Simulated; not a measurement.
# Al2F10Mn2, PBE: a self-consistent calculation at fixed positions

Program: an electronic-structure code (development build), plane waves with its own PAW datasets. The cell is strained, with displaced atoms. It was generated, and needn't be a real material.

## Input

Lengths are in Å, energies in eV and positions fractional. Keys for the starting density, mixing and convergence are left out.

```yaml
crystal:
  lattice:
    - [-9.740427, -0.009977, -0.00597]
    - [0.00224, -0.000667, 3.652969]
    - [0.006271, 5.017471, 1.825568]
  atoms:
    - { symbol: Al, position: [0.747454, 0.804374, 0.399508] }
    - { symbol: Al, position: [0.253605, 0.325636, 0.607333] }
    - { symbol: F, position: [0.88325, 0.715891, 0.682043] }
    - { symbol: F, position: [0.097917, 0.396142, 0.353552] }
    - { symbol: F, position: [0.592283, 0.726563, 0.658222] }
    - { symbol: F, position: [0.38147, 0.402766, 0.291068] }
    - { symbol: F, position: [0.744867, 0.277798, 0.362461] }
    - { symbol: F, position: [0.225191, 0.76001, 0.567347] }
    - { symbol: F, position: [0.886422, 0.97662, 0.081591] }
    - { symbol: F, position: [0.113712, 0.975911, 0.876771] }
    - { symbol: F, position: [0.604667, 0.921361, 0.142612] }
    - { symbol: F, position: [0.408337, 0.0761, 0.848194] }
    - { symbol: Mn, position: [0.019143, 0.483987, 0.999278] }
    - { symbol: Mn, position: [0.514132, 0.457967, 0.0044] }
kpoints:
  mp_grid: { grid: [2, 5, 4], shift: [0.5, 0.0, 0.0] }
magnetization:
  spin_polarized: false
scf:
  occupations: { method: methfessel_paxton, width: 0.0219 }
  lower_state_search: "off"
hamiltonian:
  pseudopotentials: { kind: paw }
  xc: pbe
basis:
  ecutwfc: 420
```

## Result

- Free energy: -16959.9482 eV per cell, -1211.4249 eV per atom (its zero depends on the PAW datasets)
- Energy extrapolated to zero smearing: -16959.9475 eV per cell
- Valence electrons: 106
- k-points at the start of the run: 20
- Spin: not polarised

Electrons near each atom are the smooth valence density's integral over a sphere (radii in Å: Al 1.40, F 0.96, Mn 1.40). The spheres may overlap, only waves up to 11 Å⁻¹ are summed, and the values aren't ionic charges.

| Atom | Electrons |
|---|---|
| Al 1 | 3.43 |
| Al 2 | 3.78 |
| F 3 | 6.70 |
| F 4 | 6.72 |
| F 5 | 6.72 |
| F 6 | 6.71 |
| F 7 | 6.82 |
| F 8 | 6.84 |
| F 9 | 6.67 |
| F 10 | 6.72 |
| F 11 | 6.74 |
| F 12 | 6.69 |
| Mn 13 | 14.33 |
| Mn 14 | 14.44 |

Long-wave Fourier components of the smooth valence density, as its integral over the cell times exp(-iG·r), in electrons:

| h k l | d, Å | Re | Im |
|---|---|---|---|
| 1 0 0 | 9.740 | -0.16 | -0.16 |
| 0 0 1 | 5.018 | 19.4 | -1.07 |
| 2 0 0 | 4.870 | 21.6 | -7.04 |
| 1 0 -1 | 4.464 | -5.90 | 0.18 |
| 1 0 1 | 4.457 | 5.11 | 3.68 |
| 2 0 -1 | 3.498 | 33.3 | -3.22 |
| 2 0 1 | 3.491 | 31.2 | 3.47 |
| 0 1 0 | 3.433 | -12.1 | 2.51 |
| 0 1 1 | 3.432 | -19.2 | 2.10 |
| 3 0 0 | 3.247 | -5.78 | -1.68 |
| 1 -1 -1 | 3.239 | -10.3 | -6.69 |
| 1 -1 0 | 3.238 | 3.16 | 1.19 |
| 1 1 0 | 3.237 | -3.81 | 7.51 |
| 1 1 1 | 3.235 | 9.00 | -0.08 |

This state isn't known to be the ground state.
